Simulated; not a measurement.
# Cu2Ce2Sn2, PBEsol: a self-consistent calculation at fixed positions

Program: an electronic-structure code (development build), plane waves with its own PAW datasets. The cell matches entry 1528232 of the Crystallography Open Database, at 1.031 times its volume per atom.

## Input

Lengths are in Å, energies in eV and positions fractional. Keys for the starting density, mixing and convergence are left out.

```yaml
crystal:
  lattice:
    - [2.314867, 4.009463, 0.0]
    - [-2.314867, 4.009463, 0.0]
    - [0.0, 0.0, 7.945202]
  atoms:
    - { symbol: Cu, position: [0.3333, 0.3334, 0.25] }
    - { symbol: Cu, position: [0.6666, 0.6667, 0.75] }
    - { symbol: Ce, position: [0.0, 0.0, 0.0] }
    - { symbol: Ce, position: [0.0, 0.0, 0.5] }
    - { symbol: Sn, position: [0.3333, 0.3334, 0.75] }
    - { symbol: Sn, position: [0.6666, 0.6667, 0.25] }
kpoints:
  mp_grid: { grid: [5, 5, 3], shift: [0.0, 0.0, 0.0] }
magnetization:
  spin_polarized: false
scf:
  occupations: { method: fermi_dirac }
  lower_state_search: "off"
hamiltonian:
  pseudopotentials: { kind: paw }
  xc: pbesol
basis:
  ecutwfc: 420
```

## Result

- Free energy: -38049.2670 eV per cell, -6341.5445 eV per atom (its zero depends on the PAW datasets)
- Energy extrapolated to zero smearing: -38048.9915 eV per cell
- Valence electrons: 90
- k-points at the start of the run: 18
- Spin: not polarised

Electrons near each atom are the smooth valence density's integral over a sphere (radii in Å: Cu 1.40, Ce 1.40, Sn 1.40). The spheres may overlap, only waves up to 11 Å⁻¹ are summed, and the values aren't ionic charges.

| Atom | Electrons |
|---|---|
| Cu 1 | 18.45 |
| Cu 2 | 18.45 |
| Ce 3 | 9.22 |
| Ce 4 | 9.22 |
| Sn 5 | 12.45 |
| Sn 6 | 12.45 |

Long-wave Fourier components of the smooth valence density, as its integral over the cell times exp(-iG·r), in electrons:

| h k l | d, Å | Re | Im |
|---|---|---|---|
| 0 1 0 | 4.010 | -12.9 | 0.01 |
| 1 0 0 | 4.010 | -12.9 | -0.01 |
| 1 1 0 | 4.010 | -12.9 | 0.00 |
| 0 0 2 | 3.973 | -39.1 | 0.00 |
| 0 1 1 | 3.579 | -10.8 | 0.00 |
| 0 1 -1 | 3.579 | 10.8 | 0.00 |
| 1 0 1 | 3.579 | -10.8 | 0.00 |
| 1 0 -1 | 3.579 | 10.8 | 0.00 |
| 1 1 1 | 3.579 | 10.8 | 0.00 |
| 1 1 -1 | 3.579 | -10.8 | 0.00 |
| 0 1 2 | 2.822 | 29.9 | -0.01 |
| 0 1 -2 | 2.822 | 29.9 | -0.01 |
| 1 0 2 | 2.822 | 29.9 | 0.01 |
| 1 0 -2 | 2.822 | 29.9 | 0.01 |

This state isn't known to be the ground state.
